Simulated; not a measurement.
# Se6ZrV, PBEsol: a self-consistent calculation at fixed positions

Program: an electronic-structure code (development build), plane waves with its own PAW datasets. The cell is a known structure type with other elements put in, at an estimated volume. It was generated, and needn't be a real material.

## Input

Lengths are in Å, energies in eV and positions fractional. Keys for the starting density, mixing and convergence are left out.

```yaml
crystal:
  lattice:
    - [0.0, 5.144618, 5.144618]
    - [5.144618, 0.0, 5.144618]
    - [5.144618, 5.144618, 0.0]
  atoms:
    - { symbol: Se, position: [0.24575, 0.75425, 0.24575] }
    - { symbol: Se, position: [0.24575, 0.75425, 0.75425] }
    - { symbol: Se, position: [0.75425, 0.24575, 0.75425] }
    - { symbol: Se, position: [0.75425, 0.24575, 0.24575] }
    - { symbol: Se, position: [0.24575, 0.24575, 0.75425] }
    - { symbol: Se, position: [0.75425, 0.75425, 0.24575] }
    - { symbol: Zr, position: [0.0, 0.0, 0.0] }
    - { symbol: V, position: [0.5, 0.5, 0.5] }
kpoints:
  mp_grid: { grid: [3, 3, 3], shift: [0.0, 0.0, 0.0] }
magnetization:
  spin_polarized: false
scf:
  occupations: { method: fermi_dirac }
  lower_state_search: "off"
hamiltonian:
  pseudopotentials: { kind: paw }
  xc: pbesol
basis:
  ecutwfc: 420
```

## Result

- Free energy: -39559.9238 eV per cell, -4944.9905 eV per atom (its zero depends on the PAW datasets)
- Energy extrapolated to zero smearing: -39559.7904 eV per cell
- Valence electrons: 121
- k-points at the start of the run: 4
- Spin: not polarised

Electrons near each atom are the smooth valence density's integral over a sphere (radii in Å: Se 1.40, Zr 1.40, V 1.40). The spheres may overlap, only waves up to 11 Å⁻¹ are summed, and the values aren't ionic charges.

| Atom | Electrons |
|---|---|
| Se 1 | 14.84 |
| Se 2 | 14.84 |
| Se 3 | 14.84 |
| Se 4 | 14.84 |
| Se 5 | 14.84 |
| Se 6 | 14.84 |
| Zr 7 | 10.39 |
| V 8 | 11.92 |

Long-wave Fourier components of the smooth valence density, as its integral over the cell times exp(-iG·r), in electrons:

| h k l | d, Å | Re | Im |
|---|---|---|---|
| 0 0 1 | 5.941 | 0.71 | 0.00 |
| 0 1 0 | 5.941 | 0.71 | 0.00 |
| 1 0 0 | 5.941 | 0.71 | 0.00 |
| 1 1 1 | 5.941 | 0.71 | 0.00 |
| 0 1 1 | 5.145 | 47.3 | 0.00 |
| 1 0 1 | 5.145 | 47.3 | 0.00 |
| 1 1 0 | 5.145 | 47.3 | 0.00 |
| 0 1 -1 | 3.638 | -7.66 | 0.00 |
| 1 0 -1 | 3.638 | -7.66 | 0.00 |
| 1 1 2 | 3.638 | -7.66 | 0.00 |
| 1 -1 0 | 3.638 | -7.66 | 0.00 |
| 1 2 1 | 3.638 | -7.66 | 0.00 |
| 2 1 1 | 3.638 | -7.66 | 0.00 |
| 0 1 2 | 3.102 | -2.91 | 0.00 |

This state isn't known to be the ground state.
